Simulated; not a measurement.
# Sr2Ir2O6, r2SCAN with spin-orbit coupling: a self-consistent calculation at fixed positions

Program: an electronic-structure code (development build), plane waves with its own PAW datasets. The cell is a known structure type with other elements put in, at an estimated volume. It was generated, and needn't be a real material.

## Input

Lengths are in Å, energies in eV and positions fractional. Keys for the starting density, mixing and convergence are left out.

```yaml
crystal:
  lattice:
    - [3.254985, 0.0, 0.0]
    - [1.627492, -5.128488, 0.0]
    - [0.0, 0.0, -7.574828]
  atoms:
    - { symbol: Sr, position: [0.25049, 0.49902, 0.01] }
    - { symbol: Sr, position: [0.74951, 0.50098, 0.51] }
    - { symbol: Ir, position: [0.00141, 0.99718, 0.7618] }
    - { symbol: Ir, position: [0.99859, 0.00282, 0.2618] }
    - { symbol: O, position: [0.92506, 0.14988, 0.0083] }
    - { symbol: O, position: [0.07494, 0.85012, 0.5083] }
    - { symbol: O, position: [0.62985, 0.7403, 0.809] }
    - { symbol: O, position: [0.37015, 0.2597, 0.309] }
    - { symbol: O, position: [0.62443, 0.75114, 0.2085] }
    - { symbol: O, position: [0.37557, 0.24886, 0.7085] }
kpoints:
  mp_grid: { grid: [6, 4, 3], shift: [0.5, 0.0, 0.5] }
magnetization:
  noncollinear: true
  spin_orbit: true
scf:
  occupations: { method: gaussian, width: 0.0983 }
hamiltonian:
  pseudopotentials: { kind: paw_fr }
  xc: r2scan
basis:
  ecutwfc: 500
```

## Result

- Free energy: -34363.2203 eV per cell, -3436.3220 eV per atom (its zero depends on the PAW datasets)
- Energy extrapolated to zero smearing: -34363.2047 eV per cell
- Valence electrons: 90
- k-points at the start of the run: 24
- Spin: spinor wavefunctions, with every site's spin moment under 0.01 μB

Electrons near each atom are the smooth valence density's integral over a sphere (radii in Å: Sr 1.40, Ir 1.40, O 0.95). The spheres may overlap, only waves up to 11 Å⁻¹ are summed, and the values aren't ionic charges.

| Atom | Electrons |
|---|---|
| Sr 1 | 8.19 |
| Sr 2 | 8.19 |
| Ir 3 | 15.99 |
| Ir 4 | 15.99 |
| O 5 | 5.72 |
| O 6 | 5.72 |
| O 7 | 5.67 |
| O 8 | 5.67 |
| O 9 | 5.67 |
| O 10 | 5.67 |

Long-wave Fourier components of the smooth valence density, as its integral over the cell times exp(-iG·r), in electrons:

| h k l | d, Å | Re | Im |
|---|---|---|---|
| 0 1 0 | 5.128 | 18.7 | 0.00 |
| 0 1 1 | 4.247 | -0.52 | -1.96 |
| 0 1 -1 | 4.247 | 0.52 | -1.96 |
| 0 0 2 | 3.787 | -17.6 | 2.72 |
| 1 0 0 | 3.103 | 15.5 | 0.00 |
| 1 1 0 | 3.103 | 15.5 | 0.00 |
| 0 1 2 | 3.047 | -23.3 | 3.14 |
| 0 1 -2 | 3.047 | -23.3 | -3.14 |
| 1 0 1 | 2.871 | -0.17 | -1.02 |
| 1 0 -1 | 2.871 | 0.17 | -1.02 |
| 1 1 1 | 2.871 | 0.17 | 1.02 |
| 1 1 -1 | 2.871 | -0.17 | 1.02 |
| 0 2 0 | 2.564 | 5.55 | 0.00 |
| 0 2 1 | 2.429 | 0.06 | -7.27 |

A later search on this cell and these settings reached a state 5.8 meV per atom lower, so the state above isn't the ground state.
